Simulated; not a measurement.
# Rb4Mg2Pb2, r2SCAN: a self-consistent calculation at fixed positions

Program: an electronic-structure code (development build), plane waves with its own PAW datasets. The cell is a known structure type with other elements put in, then strained and with its atoms displaced. It was generated, and needn't be a real material.

## Input

Lengths are in Å, energies in eV and positions fractional. Keys for the starting density, mixing and convergence are left out.

```yaml
crystal:
  lattice:
    - [5.953429, 0.045294, -0.106422]
    - [-2.937488, 5.177031, -0.05045]
    - [-0.211824, -0.238248, 11.433223]
  atoms:
    - { symbol: Rb, position: [0.297656, 0.587124, 0.569675] }
    - { symbol: Rb, position: [0.593153, 0.26531, 0.099832] }
    - { symbol: Rb, position: [0.267287, 0.689249, 0.91268] }
    - { symbol: Rb, position: [0.623045, 0.260671, 0.416671] }
    - { symbol: Mg, position: [0.901842, 0.942609, 0.244202] }
    - { symbol: Mg, position: [0.988466, 0.961897, 0.752823] }
    - { symbol: Pb, position: [0.3731, 0.753873, 0.248541] }
    - { symbol: Pb, position: [0.707151, 0.321333, 0.749732] }
kpoints:
  mp_grid: { grid: [4, 4, 2], shift: [0.5, 0.5, 0.0] }
magnetization:
  spin_polarized: false
scf:
  occupations: { method: fermi_dirac }
  lower_state_search: "off"
hamiltonian:
  pseudopotentials: { kind: paw }
  xc: r2scan
basis:
  ecutwfc: 500
```

## Result

- Free energy: -40806.0170 eV per cell, -5100.7521 eV per atom (its zero depends on the PAW datasets)
- Energy extrapolated to zero smearing: -40805.9807 eV per cell
- Valence electrons: 84
- k-points at the start of the run: 16
- Spin: not polarised

Electrons near each atom are the smooth valence density's integral over a sphere (radii in Å: Rb 1.40, Mg 1.40, Pb 1.40). The spheres may overlap, only waves up to 11 Å⁻¹ are summed, and the values aren't ionic charges.

| Atom | Electrons |
|---|---|
| Rb 1 | 7.46 |
| Rb 2 | 7.49 |
| Rb 3 | 7.48 |
| Rb 4 | 7.49 |
| Mg 5 | 8.75 |
| Mg 6 | 8.67 |
| Pb 7 | 12.12 |
| Pb 8 | 12.03 |

Long-wave Fourier components of the smooth valence density, as its integral over the cell times exp(-iG·r), in electrons:

| h k l | d, Å | Re | Im |
|---|---|---|---|
| 0 0 1 | 11.421 | -0.28 | -1.17 |
| 0 0 2 | 5.710 | -27.8 | -0.33 |
| 0 1 0 | 5.196 | 2.52 | 2.55 |
| 1 0 0 | 5.195 | -8.30 | 3.76 |
| 1 -1 0 | 5.133 | -14.7 | -0.24 |
| 1 0 -1 | 4.824 | 5.09 | -11.2 |
| 0 1 -1 | 4.803 | -7.20 | 10.2 |
| 1 -1 -1 | 4.701 | -10.1 | -3.28 |
| 1 -1 1 | 4.662 | 6.52 | -2.98 |
| 0 1 1 | 4.659 | 13.3 | -4.89 |
| 1 0 1 | 4.639 | -2.86 | 9.49 |
| 1 0 -2 | 3.945 | -10.3 | -11.9 |
| 0 1 -2 | 3.923 | -12.9 | -7.45 |
| 1 -1 -2 | 3.838 | -7.85 | 3.98 |

This state isn't known to be the ground state.
